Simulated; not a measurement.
# Si2Nb2PrC, a composed functional: a self-consistent calculation at fixed positions

Program: an electronic-structure code (development build), plane waves with its own PAW datasets. The cell is a known structure type with other elements put in, then strained and with its atoms displaced. It was generated, and needn't be a real material.

## Input

Lengths are in Å, energies in eV and positions fractional. Keys for the starting density, mixing and convergence are left out.

```yaml
crystal:
  lattice:
    - [4.380696, -0.016697, 0.020295]
    - [-0.016697, 4.314582, 0.002314]
    - [0.026053, 0.00297, 5.585334]
  atoms:
    - { symbol: Si, position: [0.472245, 0.536669, 0.283069] }
    - { symbol: Si, position: [0.520915, 0.531178, 0.751765] }
    - { symbol: Nb, position: [0.991774, 0.481798, 0.000281] }
    - { symbol: Nb, position: [0.497403, 0.973171, 0.975461] }
    - { symbol: Pr, position: [0.001383, 0.010491, 0.455472] }
    - { symbol: C, position: [0.994555, 0.949626, 0.954196] }
kpoints:
  mp_grid: { grid: [4, 4, 3], shift: [0.5, 0.5, 0.5] }
magnetization:
  spin_polarized: false
scf:
  occupations: { method: fermi_dirac }
  lower_state_search: "off"
hamiltonian:
  pseudopotentials: { kind: paw }
  xc:
    exchange: { pbe: { weight: 1.0, kappa: 1.07, mu: 0.18 } }
    correlation: pbe
basis:
  ecutwfc: 420
```

## Result

- Free energy: -17465.3338 eV per cell, -2910.8890 eV per atom (its zero depends on the PAW datasets)
- Energy extrapolated to zero smearing: -17465.1263 eV per cell
- Valence electrons: 51
- k-points at the start of the run: 24
- Spin: not polarised

Electrons near each atom are the smooth valence density's integral over a sphere (radii in Å: Si 1.40, Nb 1.40, Pr 1.40, C 1.06). The spheres may overlap, only waves up to 11 Å⁻¹ are summed, and the values aren't ionic charges.

| Atom | Electrons |
|---|---|
| Si 1 | 3.44 |
| Si 2 | 3.72 |
| Nb 3 | 11.67 |
| Nb 4 | 11.72 |
| Pr 5 | 10.38 |
| C 6 | 3.87 |

Long-wave Fourier components of the smooth valence density, as its integral over the cell times exp(-iG·r), in electrons:

| h k l | d, Å | Re | Im |
|---|---|---|---|
| 0 0 1 | 5.585 | 14.4 | -0.08 |
| 1 0 0 | 4.380 | 7.10 | 0.27 |
| 0 1 0 | 4.314 | 6.89 | 1.90 |
| 1 0 1 | 3.462 | -4.02 | -1.89 |
| 1 0 -1 | 3.431 | -2.97 | 2.85 |
| 0 1 1 | 3.416 | -4.30 | 1.65 |
| 0 1 -1 | 3.413 | -3.24 | 1.58 |
| 1 -1 0 | 3.086 | -3.58 | 1.73 |
| 1 1 0 | 3.062 | -3.49 | -2.50 |
| 0 0 2 | 2.793 | 16.6 | 6.17 |
| 1 -1 1 | 2.708 | -14.2 | -1.13 |
| 1 -1 -1 | 2.694 | -14.7 | 1.94 |
| 1 1 1 | 2.693 | -14.2 | -2.69 |
| 1 1 -1 | 2.677 | -14.3 | 0.55 |

This state isn't known to be the ground state.
